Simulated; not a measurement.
# SeGe, PBE with spin-orbit coupling: a self-consistent calculation at fixed positions

Program: an electronic-structure code (development build), plane waves with its own PAW datasets. The cell is a known structure type with other elements put in, then strained and with its atoms displaced. It was generated, and needn't be a real material.

## Input

Lengths are in Å, energies in eV and positions fractional. Keys for the starting density, mixing and convergence are left out.

```yaml
crystal:
  lattice:
    - [0.009518, 2.814215, 2.800679]
    - [2.811834, 0.025606, 2.78459]
    - [2.880024, 2.866317, -0.042584]
  atoms:
    - { symbol: Se, position: [0.497532, 0.504134, 0.478943] }
    - { symbol: Ge, position: [0.009955, 0.020851, 0.997454] }
kpoints:
  mp_grid: { grid: [6, 6, 5], shift: [0.5, 0.5, 0.0] }
magnetization:
  noncollinear: true
  spin_orbit: true
scf:
  occupations: { method: methfessel_paxton, width: 0.0163 }
hamiltonian:
  pseudopotentials: { kind: paw_fr }
  xc: pbe
basis:
  ecutwfc: 420
```

## Result

- Free energy: -9764.7598 eV per cell, -4882.3799 eV per atom (its zero depends on the PAW datasets)
- Energy extrapolated to zero smearing: -9764.7598 eV per cell
- Valence electrons: 30
- k-points at the start of the run: 90
- Spin: spinor wavefunctions, with every site's spin moment under 0.01 μB

Electrons near each atom are the smooth valence density's integral over a sphere (radii in Å: Se 1.40, Ge 1.40). The spheres may overlap, only waves up to 11 Å⁻¹ are summed, and the values aren't ionic charges.

| Atom | Electrons |
|---|---|
| Se 1 | 14.92 |
| Ge 2 | 12.48 |

Long-wave Fourier components of the smooth valence density, as its integral over the cell times exp(-iG·r), in electrons:

| h k l | d, Å | Re | Im |
|---|---|---|---|
| 0 0 1 | 3.327 | -1.37 | -1.37 |
| 1 1 1 | 3.261 | -1.50 | -3.15 |
| 1 0 0 | 3.247 | -1.45 | -0.80 |
| 0 1 0 | 3.223 | -1.49 | -1.00 |
| 0 1 1 | 2.840 | 19.6 | 0.07 |
| 1 0 1 | 2.827 | 19.6 | 1.13 |
| 1 1 0 | 2.813 | 19.5 | -1.87 |
| 1 1 2 | 2.031 | 14.9 | 0.81 |
| 1 0 -1 | 2.019 | 15.1 | -1.49 |
| 0 1 -1 | 2.003 | 14.9 | -2.30 |
| 2 1 1 | 1.985 | 14.7 | -0.66 |
| 1 2 1 | 1.978 | 14.5 | -1.45 |
| 1 -1 0 | 1.977 | 14.9 | 0.81 |
| 0 1 2 | 1.735 | -0.01 | -2.19 |

This state isn't known to be the ground state.
